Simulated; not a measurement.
# PbSb, r2SCAN: a self-consistent calculation at fixed positions

Program: an electronic-structure code (development build), plane waves with its own PAW datasets. The cell is a known structure type with other elements put in, then strained and with its atoms displaced. It was generated, and needn't be a real material.

## Input

Lengths are in Å, energies in eV and positions fractional. Keys for the starting density, mixing and convergence are left out.

```yaml
crystal:
  lattice:
    - [3.677249, -0.106436, 0.008475]
    - [-0.106436, 3.654511, 0.04547]
    - [0.008475, 0.04547, 3.623683]
  atoms:
    - { symbol: Pb, position: [0.006476, 0.012119, 0.983445] }
    - { symbol: Sb, position: [0.483369, 0.53766, 0.535068] }
kpoints:
  mp_grid: { grid: [5, 5, 5], shift: [0.0, 0.0, 0.0] }
magnetization:
  spin_polarized: false
scf:
  occupations: { method: methfessel_paxton, width: 0.0982 }
  lower_state_search: "off"
hamiltonian:
  pseudopotentials: { kind: paw }
  xc: r2scan
basis:
  ecutwfc: 500
```

## Result

- Free energy: -18419.2380 eV per cell, -9209.6190 eV per atom (its zero depends on the PAW datasets)
- Energy extrapolated to zero smearing: -18419.2381 eV per cell
- Valence electrons: 29
- k-points at the start of the run: 63
- Spin: not polarised

Electrons near each atom are the smooth valence density's integral over a sphere (radii in Å: Pb 1.40, Sb 1.40). The spheres may overlap, only waves up to 11 Å⁻¹ are summed, and the values aren't ionic charges.

| Atom | Electrons |
|---|---|
| Pb 1 | 12.11 |
| Sb 2 | 13.15 |

Long-wave Fourier components of the smooth valence density, as its integral over the cell times exp(-iG·r), in electrons:

| h k l | d, Å | Re | Im |
|---|---|---|---|
| 1 0 0 | 3.672 | -1.28 | -1.44 |
| 0 1 0 | 3.649 | -1.07 | 1.72 |
| 0 0 1 | 3.623 | -1.14 | 3.15 |
| 1 -1 0 | 2.667 | 14.1 | 2.91 |
| 0 1 1 | 2.604 | 13.3 | -3.27 |
| 1 0 1 | 2.587 | 14.0 | -0.50 |
| 1 0 -1 | 2.572 | 13.5 | 1.56 |
| 0 1 -1 | 2.539 | 13.7 | -1.22 |
| 1 1 0 | 2.516 | 13.5 | -1.70 |
| 1 -1 -1 | 2.163 | -0.53 | -3.71 |
| 1 -1 1 | 2.133 | -1.51 | -0.09 |
| 1 1 1 | 2.088 | -1.14 | 2.03 |
| 1 1 -1 | 2.046 | -1.61 | -1.48 |
| 2 0 0 | 1.836 | 8.69 | 0.79 |

This state isn't known to be the ground state.
